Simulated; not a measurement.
# In2Ti2Au6, a composed functional: a self-consistent calculation at fixed positions

Program: an electronic-structure code (development build), plane waves with its own PAW datasets. The cell is a known structure type with other elements put in, at an estimated volume. It was generated, and needn't be a real material.

## Input

Lengths are in Å, energies in eV and positions fractional. Keys for the starting density, mixing and convergence are left out.

```yaml
crystal:
  lattice:
    - [3.248035, 5.625759, 0.0]
    - [-3.248035, 5.625759, 0.0]
    - [-3.248035, 1.875249, 5.699407]
  atoms:
    - { symbol: In, position: [0.27616, 0.44768, 0.82848] }
    - { symbol: In, position: [0.77616, 0.44768, 0.32848] }
    - { symbol: Ti, position: [0.0, 0.0, 0.0] }
    - { symbol: Ti, position: [0.5, 0.0, 0.5] }
    - { symbol: Au, position: [0.1235, 0.1558, 0.1902] }
    - { symbol: Au, position: [0.7207, 0.9333, 0.1902] }
    - { symbol: Au, position: [0.346, 0.5305, 0.1902] }
    - { symbol: Au, position: [0.2207, 0.1558, 0.6902] }
    - { symbol: Au, position: [0.846, 0.9333, 0.6902] }
    - { symbol: Au, position: [0.6235, 0.5305, 0.6902] }
kpoints:
  mp_grid: { grid: [4, 4, 3], shift: [0.0, 0.0, 0.5] }
magnetization:
  spin_polarized: false
scf:
  occupations: { method: methfessel_paxton, width: 0.017 }
  lower_state_search: "off"
hamiltonian:
  pseudopotentials: { kind: paw }
  xc: { exchange: { b88: 0.38, pbe: 0.62 }, correlation: pbe }
basis:
  ecutwfc: 420
```

## Result

- Free energy: -95200.3786 eV per cell, -9520.0379 eV per atom (its zero depends on the PAW datasets)
- Energy extrapolated to zero smearing: -95200.3787 eV per cell
- Valence electrons: 164
- k-points at the start of the run: 17
- Spin: not polarised

Electrons near each atom are the smooth valence density's integral over a sphere (radii in Å: In 1.40, Ti 1.40, Au 1.40). The spheres may overlap, only waves up to 11 Å⁻¹ are summed, and the values aren't ionic charges.

| Atom | Electrons |
|---|---|
| In 1 | 11.58 |
| In 2 | 11.58 |
| Ti 3 | 11.56 |
| Ti 4 | 11.56 |
| Au 5 | 18.00 |
| Au 6 | 18.00 |
| Au 7 | 18.00 |
| Au 8 | 18.00 |
| Au 9 | 18.00 |
| Au 10 | 18.00 |

Long-wave Fourier components of the smooth valence density, as its integral over the cell times exp(-iG·r), in electrons:

| h k l | d, Å | Re | Im |
|---|---|---|---|
| 0 1 0 | 4.699 | 14.9 | -13.6 |
| 1 0 -1 | 4.699 | 14.9 | -13.5 |
| 1 1 1 | 4.699 | 14.9 | 13.5 |
| 0 1 2 | 3.404 | 15.7 | -14.5 |
| 1 0 1 | 3.404 | 15.7 | -14.5 |
| 1 1 -1 | 3.404 | 15.7 | 14.5 |
| 1 -1 -1 | 3.248 | -2.38 | 0.00 |
| 2 1 0 | 3.248 | -2.39 | 0.00 |
| 1 2 1 | 3.248 | -2.38 | 0.00 |
| 0 0 2 | 2.850 | -42.7 | -33.7 |
| 1 2 0 | 2.822 | -46.5 | 18.4 |
| 1 2 2 | 2.822 | 46.5 | 18.4 |
| 1 -1 0 | 2.822 | 46.5 | 18.4 |
| 1 -1 -2 | 2.822 | -46.5 | 18.4 |

This state isn't known to be the ground state.
